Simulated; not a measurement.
# La4AuLiO8, a composed functional: a self-consistent calculation at fixed positions

Program: an electronic-structure code (development build), plane waves with its own PAW datasets. The cell is a known structure type with other elements put in, at an estimated volume. It was generated, and needn't be a real material.

## Input

Lengths are in Å, energies in eV and positions fractional. Keys for the starting density, mixing and convergence are left out.

```yaml
crystal:
  lattice:
    - [-5.37393, 0.0, 0.0]
    - [0.0, -5.373214, 0.0]
    - [0.0, 2.686607, 6.730025]
  atoms:
    - { symbol: La, position: [0.0, 0.3622, 0.7244] }
    - { symbol: La, position: [0.0, 0.6378, 0.2756] }
    - { symbol: La, position: [0.5, 0.8622, 0.7244] }
    - { symbol: La, position: [0.5, 0.1378, 0.2756] }
    - { symbol: Au, position: [0.0, 0.0, 0.0] }
    - { symbol: Li, position: [0.5, 0.5, 0.0] }
    - { symbol: O, position: [0.752, 0.767, 0.0] }
    - { symbol: O, position: [0.248, 0.233, 0.0] }
    - { symbol: O, position: [0.752, 0.233, 0.0] }
    - { symbol: O, position: [0.248, 0.767, 0.0] }
    - { symbol: O, position: [0.0, 0.1808, 0.3616] }
    - { symbol: O, position: [0.0, 0.8192, 0.6384] }
    - { symbol: O, position: [0.5, 0.6808, 0.3616] }
    - { symbol: O, position: [0.5, 0.3192, 0.6384] }
kpoints:
  mp_grid: { grid: [4, 4, 3], shift: [0.5, 0.0, 0.0] }
magnetization:
  spin_polarized: false
scf:
  occupations: { method: fermi_dirac }
  lower_state_search: "off"
hamiltonian:
  pseudopotentials: { kind: paw }
  xc: { exchange: r2scan, correlation: pbe }
basis:
  ecutwfc: 500
```

## Result

- Free energy: -42989.5471 eV per cell, -3070.6819 eV per atom (its zero depends on the PAW datasets)
- Energy extrapolated to zero smearing: -42989.5470 eV per cell
- Valence electrons: 114
- k-points at the start of the run: 14
- Spin: not polarised

Electrons near each atom are the smooth valence density's integral over a sphere (radii in Å: La 1.40, Au 1.40, Li 1.40, O 0.95). The spheres may overlap, only waves up to 11 Å⁻¹ are summed, and the values aren't ionic charges.

| Atom | Electrons |
|---|---|
| La 1 | 8.10 |
| La 2 | 8.10 |
| La 3 | 8.12 |
| La 4 | 8.12 |
| Au 5 | 19.57 |
| Li 6 | 3.67 |
| O 7 | 5.88 |
| O 8 | 5.88 |
| O 9 | 5.88 |
| O 10 | 5.88 |
| O 11 | 5.66 |
| O 12 | 5.66 |
| O 13 | 5.64 |
| O 14 | 5.64 |

Long-wave Fourier components of the smooth valence density, as its integral over the cell times exp(-iG·r), in electrons:

| h k l | d, Å | Re | Im |
|---|---|---|---|
| 0 0 1 | 6.730 | 22.2 | 0.00 |
| 1 0 0 | 5.374 | 13.7 | 0.00 |
| 0 1 0 | 4.990 | 15.5 | 0.00 |
| 0 1 -1 | 4.990 | 15.5 | 0.00 |
| 1 0 1 | 4.199 | 12.4 | 0.00 |
| 1 0 -1 | 4.199 | 12.4 | 0.00 |
| 1 1 0 | 3.657 | 10.3 | 0.00 |
| 1 1 -1 | 3.657 | 10.3 | 0.00 |
| 1 -1 0 | 3.657 | 10.3 | 0.00 |
| 1 -1 1 | 3.657 | 10.3 | 0.00 |
| 0 1 1 | 3.444 | 12.9 | 0.00 |
| 0 1 -2 | 3.444 | 12.9 | 0.00 |
| 0 0 2 | 3.365 | 12.8 | 0.00 |
| 1 1 1 | 2.900 | 8.62 | 0.00 |

This state isn't known to be the ground state.
